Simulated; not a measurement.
# Rh4Cs2I2Pd, PBE: a self-consistent calculation at fixed positions

Program: an electronic-structure code (development build), plane waves with its own PAW datasets. The cell is a known structure type with other elements put in, then strained and with its atoms displaced. It was generated, and needn't be a real material.

## Input

Lengths are in Å, energies in eV and positions fractional. Keys for the starting density, mixing and convergence are left out.

```yaml
crystal:
  lattice:
    - [-3.80955, 3.94409, 3.96478]
    - [4.013315, -4.005046, 4.211515]
    - [3.789947, 3.985442, -4.021594]
  atoms:
    - { symbol: Rh, position: [0.221167, 0.213837, 0.470156] }
    - { symbol: Rh, position: [0.21623, 0.786962, 0.00371] }
    - { symbol: Rh, position: [0.767861, 0.783657, 0.648977] }
    - { symbol: Rh, position: [0.775235, 0.178888, 0.004506] }
    - { symbol: Cs, position: [0.290325, 0.756844, 0.563159] }
    - { symbol: Cs, position: [0.757402, 0.277009, 0.511] }
    - { symbol: I, position: [0.359341, 0.374601, 0.02195] }
    - { symbol: I, position: [0.591119, 0.622457, 0.979392] }
    - { symbol: Pd, position: [0.006189, 0.022666, 0.027562] }
kpoints:
  mp_grid: { grid: [3, 3, 3], shift: [0.0, 0.5, 0.0] }
magnetization:
  spin_polarized: false
scf:
  occupations: { method: fermi_dirac }
  lower_state_search: "off"
hamiltonian:
  pseudopotentials: { kind: paw }
  xc: pbe
basis:
  ecutwfc: 420
```

## Result

- Free energy: -58935.6237 eV per cell, -6548.4026 eV per atom (its zero depends on the PAW datasets)
- Energy extrapolated to zero smearing: -58935.3996 eV per cell
- Valence electrons: 138
- k-points at the start of the run: 14
- Spin: not polarised

Electrons near each atom are the smooth valence density's integral over a sphere (radii in Å: Rh 1.40, Cs 1.40, I 1.40, Pd 1.40). The spheres may overlap, only waves up to 11 Å⁻¹ are summed, and the values aren't ionic charges.

| Atom | Electrons |
|---|---|
| Rh 1 | 15.99 |
| Rh 2 | 15.99 |
| Rh 3 | 16.32 |
| Rh 4 | 16.26 |
| Cs 5 | 6.73 |
| Cs 6 | 6.70 |
| I 7 | 15.54 |
| I 8 | 15.53 |
| Pd 9 | 18.04 |

Long-wave Fourier components of the smooth valence density, as its integral over the cell times exp(-iG·r), in electrons:

| h k l | d, Å | Re | Im |
|---|---|---|---|
| 0 1 0 | 5.784 | 10.8 | -1.24 |
| 0 1 -1 | 5.731 | 20.3 | 5.75 |
| 1 0 0 | 5.649 | 3.22 | -3.51 |
| 1 -1 0 | 5.571 | 35.3 | 9.13 |
| 0 0 1 | 5.547 | 37.8 | 8.41 |
| 1 0 -1 | 5.506 | 12.8 | 4.12 |
| 1 1 -1 | 4.084 | 51.7 | 14.3 |
| 1 -1 1 | 3.964 | 2.28 | 10.2 |
| 1 -1 -1 | 3.898 | 4.74 | 2.25 |
| 0 2 -1 | 3.367 | 20.7 | 3.15 |
| 1 1 0 | 3.329 | 21.7 | -1.59 |
| 1 -2 1 | 3.291 | -14.2 | 1.37 |
| 1 -2 0 | 3.281 | -11.6 | 4.55 |
| 0 1 1 | 3.256 | -13.7 | 2.81 |

This state isn't known to be the ground state.
